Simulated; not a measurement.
# Co24W8, PBE: a self-consistent calculation at fixed positions

Program: an electronic-structure code (development build), plane waves with its own PAW datasets. The cell is strained, with displaced atoms. It was generated, and needn't be a real material.

## Input

Lengths are in Å, energies in eV and positions fractional. Keys for the starting density, mixing and convergence are left out.

```yaml
crystal:
  lattice:
    - [2.782084, 4.304138, -8.13033]
    - [-2.678381, 4.465373, 4.184146]
    - [5.126646, 0.069332, 3.966545]
  atoms:
    - { symbol: Co, position: [0.311918, 0.351647, 0.499672] }
    - { symbol: Co, position: [0.041692, 0.570798, 0.746696] }
    - { symbol: Co, position: [0.812001, 0.851327, 0.009996] }
    - { symbol: Co, position: [0.552188, 0.085616, 0.251749] }
    - { symbol: Co, position: [0.069598, 0.782299, 0.102871] }
    - { symbol: Co, position: [0.570915, 0.285736, 0.606945] }
    - { symbol: Co, position: [0.334601, 0.4832, 0.871499] }
    - { symbol: Co, position: [0.830955, 0.038918, 0.360693] }
    - { symbol: Co, position: [0.0363, 0.060647, 0.272951] }
    - { symbol: Co, position: [0.563192, 0.605875, 0.771669] }
    - { symbol: Co, position: [0.324852, 0.849183, 0.037562] }
    - { symbol: Co, position: [0.812272, 0.387482, 0.523635] }
    - { symbol: Co, position: [0.455352, 0.919786, 0.726739] }
    - { symbol: Co, position: [0.177341, 0.147626, 0.974655] }
    - { symbol: Co, position: [0.929742, 0.388683, 0.245419] }
    - { symbol: Co, position: [0.678166, 0.654258, 0.479582] }
    - { symbol: Co, position: [0.189045, 0.991228, 0.644704] }
    - { symbol: Co, position: [0.696517, 0.490135, 0.150668] }
    - { symbol: Co, position: [0.423953, 0.711757, 0.387698] }
    - { symbol: Co, position: [0.941278, 0.225945, 0.887496] }
    - { symbol: Co, position: [0.187025, 0.638377, 0.485171] }
    - { symbol: Co, position: [0.669267, 0.130688, 0.983363] }
    - { symbol: Co, position: [0.430742, 0.383401, 0.25002] }
    - { symbol: Co, position: [0.934504, 0.887869, 0.74009] }
    - { symbol: W, position: [0.451593, 0.24447, 0.907595] }
    - { symbol: W, position: [0.185286, 0.486197, 0.149658] }
    - { symbol: W, position: [0.950828, 0.718187, 0.410724] }
    - { symbol: W, position: [0.688725, 0.005214, 0.643816] }
    - { symbol: W, position: [0.323704, 0.020027, 0.347064] }
    - { symbol: W, position: [0.052355, 0.26644, 0.596279] }
    - { symbol: W, position: [0.805653, 0.517, 0.84975] }
    - { symbol: W, position: [0.553308, 0.763647, 0.125283] }
kpoints:
  mp_grid: { grid: [2, 3, 3], shift: [0.0, 0.5, 0.0] }
magnetization:
  spin_polarized: false
scf:
  occupations: { method: fermi_dirac }
  lower_state_search: "off"
hamiltonian:
  pseudopotentials: { kind: paw }
  xc: pbe
basis:
  ecutwfc: 420
```

## Result

- Free energy: -206102.7712 eV per cell, -6440.7116 eV per atom (its zero depends on the PAW datasets)
- Energy extrapolated to zero smearing: -206102.1838 eV per cell
- Valence electrons: 520
- k-points at the start of the run: 10
- Spin: not polarised

Electrons near each atom are the smooth valence density's integral over a sphere (radii in Å: Co 1.39, W 1.40). The spheres may overlap, only waves up to 11 Å⁻¹ are summed, and the values aren't ionic charges.

| Atom | Electrons |
|---|---|
| Co 1 | 17.28 |
| Co 2 | 17.45 |
| Co 3 | 17.16 |
| Co 4 | 17.52 |
| Co 5 | 17.19 |
| Co 6 | 17.43 |
| Co 7 | 17.35 |
| Co 8 | 17.38 |
| Co 9 | 17.37 |
| Co 10 | 17.25 |
| Co 11 | 17.34 |
| Co 12 | 17.59 |
| Co 13 | 17.25 |
| Co 14 | 17.16 |
| Co 15 | 17.28 |
| Co 16 | 17.25 |
| Co 17 | 17.03 |
| Co 18 | 17.24 |
| Co 19 | 17.52 |
| Co 20 | 17.29 |
| Co 21 | 17.26 |
| Co 22 | 17.38 |
| Co 23 | 17.47 |
| Co 24 | 17.22 |
| W 25 | 12.92 |
| W 26 | 12.68 |
| W 27 | 12.91 |
| W 28 | 12.73 |
| W 29 | 12.80 |
| W 30 | 12.88 |
| W 31 | 12.81 |
| W 32 | 12.84 |

Long-wave Fourier components of the smooth valence density, as its integral over the cell times exp(-iG·r), in electrons:

| h k l | d, Å | Re | Im |
|---|---|---|---|
| 1 0 0 | 8.664 | -2.22 | 5.30 |
| 0 1 0 | 6.263 | -2.37 | -4.45 |
| 0 0 1 | 6.213 | -4.97 | -4.44 |
| 1 -1 0 | 6.171 | 4.40 | -2.80 |
| 1 0 -1 | 5.876 | 3.02 | -2.66 |
| 1 -1 -1 | 4.804 | 1.57 | -3.96 |
| 1 0 1 | 4.495 | -2.30 | 4.22 |
| 0 1 -1 | 4.474 | 17.4 | 2.73 |
| 1 1 0 | 4.412 | 15.2 | -0.61 |
| 0 1 1 | 4.351 | 20.0 | -3.16 |
| 2 0 0 | 4.332 | 18.3 | 9.21 |
| 2 -1 0 | 4.317 | 5.98 | -5.00 |
| 2 0 -1 | 4.129 | -9.67 | -6.39 |
| 2 -1 -1 | 4.067 | 7.11 | 1.31 |

This state isn't known to be the ground state.
